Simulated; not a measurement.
# ScSn2, HSE06 with spin-orbit coupling: a self-consistent calculation at fixed positions

Program: an electronic-structure code (development build), plane waves with its own PAW datasets. The cell is a known structure type with other elements put in, then strained and with its atoms displaced. It was generated, and needn't be a real material.

## Input

Lengths are in Å, energies in eV and positions fractional. Keys for the starting density, mixing and convergence are left out.

```yaml
crystal:
  lattice:
    - [2.133088, 3.591864, 0.016538]
    - [-2.012958, 3.522507, 0.033506]
    - [-0.017941, 0.030551, 4.400077]
  atoms:
    - { symbol: Sc, position: [0.930458, 0.062125, 0.040267] }
    - { symbol: Sn, position: [0.274915, 0.321669, 0.571167] }
    - { symbol: Sn, position: [0.698593, 0.670632, 0.457925] }
kpoints:
  mp_grid: { grid: [3, 3, 3], shift: [0, 0, 0] }
magnetization:
  noncollinear: true
  spin_orbit: true
scf:
  occupations: { method: fermi_dirac }
hamiltonian:
  pseudopotentials: { kind: paw_fr }
  xc: hse06
basis:
  ecutwfc: 420
```

## Result

The hybrid ran on the mesh above. Its free energy and density were then corrected to a 5×5×4 mesh, by adding the change that a PBE run showed between the two meshes.

- Free energy: -14184.7449 eV per cell, -4728.2483 eV per atom (its zero depends on the PAW datasets)
- Valence electrons: 39
- k-points at the start of the run: 14
- Spin: spinor wavefunctions, with every site's spin moment under 0.01 μB

Electrons near each atom are the smooth valence density's integral over a sphere (radii in Å: Sc 1.40, Sn 1.40). The spheres may overlap, only waves up to 11 Å⁻¹ are summed, and the values aren't ionic charges.

| Atom | Electrons |
|---|---|
| Sc 1 | 9.44 |
| Sn 2 | 13.00 |
| Sn 3 | 13.06 |

Long-wave Fourier components of the smooth valence density, as the integral over the cell of the density times exp(-iG·r), in electrons:

| h k l | d, Å | Re | Im |
|---|---|---|---|
| 0 0 1 | 4.400 | -11.9 | -0.24 |
| 1 0 0 | 3.634 | 2.06 | 2.73 |
| 1 1 0 | 3.555 | -6.96 | -1.20 |
| 0 1 0 | 3.529 | -1.99 | -2.93 |
| 1 0 -1 | 2.802 | 2.66 | 3.44 |
| 1 0 1 | 2.802 | 14.4 | 0.99 |
| 1 1 1 | 2.785 | 13.0 | -1.10 |
| 0 1 1 | 2.772 | 15.8 | -4.26 |
| 1 1 -1 | 2.746 | 19.3 | 4.49 |
| 0 1 -1 | 2.734 | 7.38 | -0.59 |
| 0 0 2 | 2.200 | 12.8 | -3.84 |
| 2 1 0 | 2.088 | 12.6 | 3.72 |
| 1 -1 0 | 2.072 | 13.5 | 3.80 |
| 1 2 0 | 2.028 | 13.6 | -0.11 |

This state isn't known to be the ground state.
